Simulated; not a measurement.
# Ge3Ag3Cl3, PBE: a self-consistent calculation at fixed positions

Program: an electronic-structure code (development build), plane waves with its own PAW datasets. The cell is a known structure type with other elements put in, then strained and with its atoms displaced. It was generated, and needn't be a real material.

## Input

Lengths are in Å, energies in eV and positions fractional. Keys for the starting density, mixing and convergence are left out.

```yaml
crystal:
  lattice:
    - [3.437594, 6.052229, -0.011718]
    - [-3.436338, 6.051504, 0.026421]
    - [-0.022522, 0.005013, 4.036142]
  atoms:
    - { symbol: Ge, position: [0.993441, 0.021045, 0.006741] }
    - { symbol: Ag, position: [0.257909, 0.732793, 0.430371] }
    - { symbol: Ag, position: [0.728097, 0.021496, 0.532408] }
    - { symbol: Ag, position: [0.996469, 0.260242, 0.510089] }
    - { symbol: Cl, position: [0.596789, 0.398386, 0.001651] }
    - { symbol: Cl, position: [0.432197, 0.979562, 0.037363] }
    - { symbol: Cl, position: [0.000166, 0.591463, 0.999558] }
    - { symbol: Ge, position: [0.341546, 0.328512, 0.52171] }
    - { symbol: Ge, position: [0.663416, 0.655002, 0.502302] }
kpoints:
  mp_grid: { grid: [3, 3, 5], shift: [0.0, 0.0, 0.5] }
magnetization:
  spin_polarized: false
scf:
  occupations: { method: methfessel_paxton, width: 0.021 }
  lower_state_search: "off"
hamiltonian:
  pseudopotentials: { kind: paw }
  xc: pbe
basis:
  ecutwfc: 420
```

## Result

- Free energy: -38892.9397 eV per cell, -4321.4377 eV per atom (its zero depends on the PAW datasets)
- Energy extrapolated to zero smearing: -38892.9397 eV per cell
- Valence electrons: 120
- k-points at the start of the run: 23
- Spin: not polarised

Electrons near each atom are the smooth valence density's integral over a sphere (radii in Å: Ge 1.40, Ag 1.40, Cl 1.28). The spheres may overlap, only waves up to 11 Å⁻¹ are summed, and the values aren't ionic charges.

| Atom | Electrons |
|---|---|
| Ge 1 | 12.82 |
| Ag 2 | 18.18 |
| Ag 3 | 18.15 |
| Ag 4 | 18.21 |
| Cl 5 | 6.22 |
| Cl 6 | 6.19 |
| Cl 7 | 6.18 |
| Ge 8 | 12.68 |
| Ge 9 | 12.61 |

Long-wave Fourier components of the smooth valence density, as its integral over the cell times exp(-iG·r), in electrons:

| h k l | d, Å | Re | Im |
|---|---|---|---|
| 1 1 0 | 6.052 | 13.4 | -0.24 |
| 1 0 0 | 5.978 | 8.77 | 1.85 |
| 0 1 0 | 5.976 | 9.54 | -4.19 |
| 0 0 1 | 4.036 | -40.0 | -2.27 |
| 2 1 0 | 3.480 | 12.3 | -21.8 |
| 1 2 0 | 3.479 | 11.5 | 19.4 |
| 1 -1 0 | 3.437 | 5.95 | 22.2 |
| 0 1 1 | 3.362 | 15.0 | 3.78 |
| 1 1 1 | 3.362 | 1.65 | -6.96 |
| 1 0 -1 | 3.358 | 14.8 | -0.73 |
| 1 1 -1 | 3.354 | 7.98 | 5.45 |
| 1 0 1 | 3.332 | -0.76 | 0.06 |
| 0 1 -1 | 3.328 | -1.14 | 1.30 |
| 2 2 0 | 3.026 | -8.05 | 0.06 |

This state isn't known to be the ground state.
